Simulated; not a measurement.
# P2, PBE0: a self-consistent calculation at fixed positions

Program: an electronic-structure code (development build), plane waves with its own PAW datasets. The cell is a known structure type with other elements put in, at an estimated volume. It was generated, and needn't be a real material.

## Input

Lengths are in Å, energies in eV and positions fractional. Keys for the starting density, mixing and convergence are left out.

```yaml
crystal:
  lattice:
    - [1.745633, 3.023522, 0.0]
    - [-1.745633, 3.023522, 0.0]
    - [-1.745633, 1.007838, 3.237065]
  atoms:
    - { symbol: P, position: [0.22754, 0.54492, 0.68262] }
    - { symbol: P, position: [0.77246, 0.45508, 0.31738] }
kpoints:
  mp_grid: { grid: [4, 4, 4], shift: [0, 0, 0] }
magnetization:
  spin_polarized: false
scf:
  occupations: { method: gaussian, width: 0.0147 }
hamiltonian:
  pseudopotentials: { kind: paw }
  xc: pbe0
basis:
  ecutwfc: 420
```

## Result

The hybrid ran on the mesh above. Its free energy and density were then corrected to a 6×7×6 mesh, by adding the change that a PBE run showed between the two meshes.

- Free energy: -1512.3344 eV per cell, -756.1672 eV per atom (its zero depends on the PAW datasets)
- Valence electrons: 10
- k-points at the start of the run: 13
- Spin: not polarised

Electrons near each atom are the smooth valence density's integral over a sphere (radii in Å: P 1.39). The spheres may overlap, only waves up to 11 Å⁻¹ are summed, and the values aren't ionic charges.

| Atom | Electrons |
|---|---|
| P 1 | 4.56 |
| P 2 | 4.56 |

Long-wave Fourier components of the smooth valence density, as its integral over the cell times exp(-iG·r), in electrons:

| h k l | d, Å | Re | Im |
|---|---|---|---|
| 0 0 1 | 3.237 | -1.57 | 0.00 |
| 0 1 1 | 2.887 | 0.43 | 0.00 |
| 1 0 0 | 2.887 | 0.44 | 0.00 |
| 1 1 0 | 2.887 | 0.44 | 0.00 |
| 0 1 0 | 2.567 | -2.21 | 0.00 |
| 1 0 -1 | 2.567 | -2.21 | 0.00 |
| 1 1 1 | 2.567 | -2.21 | 0.00 |
| 0 1 2 | 1.893 | 0.24 | 0.00 |
| 1 0 1 | 1.893 | 0.24 | 0.00 |
| 1 1 -1 | 1.893 | 0.24 | 0.00 |
| 1 2 1 | 1.746 | 0.02 | 0.00 |
| 0 1 -1 | 1.634 | -0.17 | 0.00 |
| 1 0 -2 | 1.634 | -0.17 | 0.00 |
| 1 1 2 | 1.634 | -0.17 | 0.00 |

This state isn't known to be the ground state.
